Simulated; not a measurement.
# Pt2Pb2Al, r2SCAN: a self-consistent calculation at fixed positions

Program: an electronic-structure code (development build), plane waves with its own PAW datasets. The cell is a crystal's, with a point defect. It was generated, and needn't be a real material.

## Input

Lengths are in Å, energies in eV and positions fractional. Keys for the starting density, mixing and convergence are left out.

```yaml
crystal:
  lattice:
    - [4.635674, 0.00373, -0.116077]
    - [-2.314607, 3.875979, 0.095706]
    - [-0.149016, 0.055836, 5.770742]
  atoms:
    - { symbol: Pt, position: [0.355579, 0.690991, 0.25021] }
    - { symbol: Pt, position: [0.662374, 0.314943, 0.714039] }
    - { symbol: Pb, position: [0.011531, 0.989148, 0.038094] }
    - { symbol: Pb, position: [0.997784, 0.006252, 0.507741] }
    - { symbol: Al, position: [0.627829, 0.353164, 0.229779] }
kpoints:
  mp_grid: { grid: [5, 5, 3], shift: [0.0, 0.0, 0.0] }
magnetization:
  spin_polarized: false
scf:
  occupations: { method: methfessel_paxton, width: 0.1311 }
  lower_state_search: "off"
hamiltonian:
  pseudopotentials: { kind: paw }
  xc: r2scan
basis:
  ecutwfc: 500
```

## Result

- Free energy: -49454.3223 eV per cell, -9890.8645 eV per atom (its zero depends on the PAW datasets)
- Energy extrapolated to zero smearing: -49454.3230 eV per cell
- Valence electrons: 67
- k-points at the start of the run: 38
- Spin: not polarised

Electrons near each atom are the smooth valence density's integral over a sphere (radii in Å: Pt 1.40, Pb 1.40, Al 1.40). The spheres may overlap, only waves up to 11 Å⁻¹ are summed, and the values aren't ionic charges.

| Atom | Electrons |
|---|---|
| Pt 1 | 17.15 |
| Pt 2 | 16.90 |
| Pb 3 | 12.25 |
| Pb 4 | 12.17 |
| Al 5 | 2.34 |

Long-wave Fourier components of the smooth valence density, as its integral over the cell times exp(-iG·r), in electrons:

| h k l | d, Å | Re | Im |
|---|---|---|---|
| 0 0 1 | 5.764 | -3.59 | -4.40 |
| 1 0 0 | 3.980 | 2.81 | 1.09 |
| 1 -1 0 | 3.972 | 4.10 | -1.34 |
| 0 1 0 | 3.877 | 7.87 | -0.34 |
| 1 -1 -1 | 3.356 | -17.6 | 2.64 |
| 1 0 -1 | 3.328 | 20.0 | -3.15 |
| 0 1 1 | 3.247 | 21.8 | 1.77 |
| 1 0 1 | 3.225 | -17.4 | -2.68 |
| 1 -1 1 | 3.192 | 19.4 | -1.43 |
| 0 1 -1 | 3.189 | -19.9 | 4.61 |
| 0 0 2 | 2.882 | -6.74 | -8.72 |
| 1 -1 -2 | 2.394 | 22.7 | -0.38 |
| 1 0 -2 | 2.373 | 16.7 | 1.05 |
| 0 1 2 | 2.335 | 13.0 | -2.37 |

This state isn't known to be the ground state.
